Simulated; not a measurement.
# Hf2Te2Ge2, a composed functional: a self-consistent calculation at fixed positions

Program: an electronic-structure code (development build), plane waves with its own PAW datasets. The cell matches entry 1538440 of the Crystallography Open Database, at 1.049 times its volume per atom.

## Input

Lengths are in Å, energies in eV and positions fractional. Keys for the starting density, mixing and convergence are left out.

```yaml
crystal:
  lattice:
    - [3.932657, 0.0, 0.0]
    - [0.0, 3.932657, 0.0]
    - [0.0, 0.0, 8.637618]
  atoms:
    - { symbol: Hf, position: [0.0, 0.5, 0.241] }
    - { symbol: Hf, position: [0.5, 0.0, 0.759] }
    - { symbol: Te, position: [0.0, 0.5, 0.62] }
    - { symbol: Te, position: [0.5, 0.0, 0.38] }
    - { symbol: Ge, position: [0.0, 0.0, 0.0] }
    - { symbol: Ge, position: [0.5, 0.5, 0.0] }
kpoints:
  mp_grid: { grid: [3, 3, 1], shift: [0, 0, 0] }
magnetization:
  spin_polarized: false
scf:
  occupations: { method: fermi_dirac }
hamiltonian:
  pseudopotentials: { kind: paw }
  xc:
    exchange: pbe
    correlation: pbe
    exx: [{ coeff: 0.351, omega: 1.052 }, { coeff: 0.095 }]
basis:
  ecutwfc: 420
```

## Result

The hybrid ran on the mesh above. Its free energy and density were then corrected to a 5×5×2 mesh, by adding the change that a PBE run showed between the two meshes.

- Free energy: -54007.9417 eV per cell, -9001.3236 eV per atom (its zero depends on the PAW datasets)
- Valence electrons: 112
- k-points at the start of the run: 3
- Spin: not polarised

Electrons near each atom are the smooth valence density's integral over a sphere (radii in Å: Hf 1.40, Te 1.40, Ge 1.40). The spheres may overlap, only waves up to 11 Å⁻¹ are summed, and the values aren't ionic charges.

| Atom | Electrons |
|---|---|
| Hf 1 | 23.81 |
| Hf 2 | 23.81 |
| Te 3 | 14.19 |
| Te 4 | 14.19 |
| Ge 5 | 13.00 |
| Ge 6 | 13.00 |

Long-wave Fourier components of the smooth valence density, as its integral over the cell times exp(-iG·r), in electrons:

| h k l | d, Å | Re | Im |
|---|---|---|---|
| 0 0 1 | 8.638 | 7.69 | 0.00 |
| 0 0 2 | 4.319 | -17.0 | 0.00 |
| 0 1 1 | 3.579 | 0.00 | 23.5 |
| 0 1 -1 | 3.579 | 0.00 | -23.5 |
| 1 0 1 | 3.579 | 0.00 | -23.5 |
| 1 0 -1 | 3.579 | 0.00 | 23.5 |
| 0 1 2 | 2.908 | 0.00 | 22.1 |
| 0 1 -2 | 2.908 | 0.00 | -22.1 |
| 1 0 2 | 2.908 | 0.00 | -22.1 |
| 1 0 -2 | 2.908 | 0.00 | 22.1 |
| 0 0 3 | 2.879 | 24.5 | 0.00 |
| 1 1 0 | 2.781 | -31.8 | 0.00 |
| 1 -1 0 | 2.781 | -31.8 | 0.00 |
| 1 1 1 | 2.647 | 28.3 | 0.00 |

This state isn't known to be the ground state.
